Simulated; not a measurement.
# Tl2Se4Al2, r2SCAN: a self-consistent calculation at fixed positions

Program: an electronic-structure code (development build), plane waves with its own PAW datasets. The cell is strained, with displaced atoms. It was generated, and needn't be a real material.

## Input

Lengths are in Å, energies in eV and positions fractional. Keys for the starting density, mixing and convergence are left out.

```yaml
crystal:
  lattice:
    - [0.074599, -0.040626, 6.264693]
    - [4.028522, -3.893184, 3.20641]
    - [4.122364, 4.061625, -3.11051]
  atoms:
    - { symbol: Tl, position: [0.255174, 0.988496, 0.994404] }
    - { symbol: Tl, position: [0.752182, 0.993277, 0.002183] }
    - { symbol: Se, position: [0.653277, 0.491733, 0.835568] }
    - { symbol: Se, position: [0.173682, 0.165374, 0.502943] }
    - { symbol: Se, position: [0.336228, 0.505733, 0.171798] }
    - { symbol: Se, position: [0.84314, 0.816204, 0.494172] }
    - { symbol: Al, position: [0.747849, 0.499661, 0.501298] }
    - { symbol: Al, position: [0.225454, 0.517603, 0.497378] }
kpoints:
  mp_grid: { grid: [4, 3, 3], shift: [0.5, 0.5, 0.5] }
magnetization:
  spin_polarized: false
scf:
  occupations: { method: fermi_dirac }
  lower_state_search: "off"
hamiltonian:
  pseudopotentials: { kind: paw }
  xc: r2scan
basis:
  ecutwfc: 500
```

## Result

- Free energy: -45917.0510 eV per cell, -5739.6314 eV per atom (its zero depends on the PAW datasets)
- Energy extrapolated to zero smearing: -45917.0508 eV per cell
- Valence electrons: 96
- k-points at the start of the run: 18
- Spin: not polarised

Electrons near each atom are the smooth valence density's integral over a sphere (radii in Å: Tl 1.40, Se 1.40, Al 1.40). The spheres may overlap, only waves up to 11 Å⁻¹ are summed, and the values aren't ionic charges.

| Atom | Electrons |
|---|---|
| Tl 1 | 11.18 |
| Tl 2 | 11.18 |
| Se 3 | 15.08 |
| Se 4 | 15.12 |
| Se 5 | 15.10 |
| Se 6 | 15.27 |
| Al 7 | 2.11 |
| Al 8 | 2.33 |

Long-wave Fourier components of the smooth valence density, as the integral over the cell of the density times exp(-iG·r), in electrons:

| h k l | d, Å | Re | Im |
|---|---|---|---|
| 0 0 1 | 5.797 | 3.12 | -0.37 |
| 0 1 0 | 5.558 | 2.03 | 1.87 |
| 1 1 0 | 5.023 | 1.28 | 0.58 |
| 1 1 -1 | 4.943 | 2.07 | -0.82 |
| 1 0 -1 | 4.908 | -2.72 | 1.65 |
| 1 0 0 | 4.877 | -0.96 | -1.23 |
| 0 1 1 | 4.072 | -2.59 | 0.56 |
| 0 1 -1 | 3.954 | -5.95 | -0.30 |
| 1 1 1 | 3.197 | 35.8 | 0.55 |
| 1 0 -2 | 3.154 | 34.3 | 0.96 |
| 1 1 -2 | 3.135 | -34.0 | -1.77 |
| 1 2 0 | 3.132 | -35.9 | -2.08 |
| 2 1 -1 | 3.131 | 29.3 | 0.74 |
| 1 0 1 | 3.130 | -33.2 | 0.23 |

This state isn't known to be the ground state.
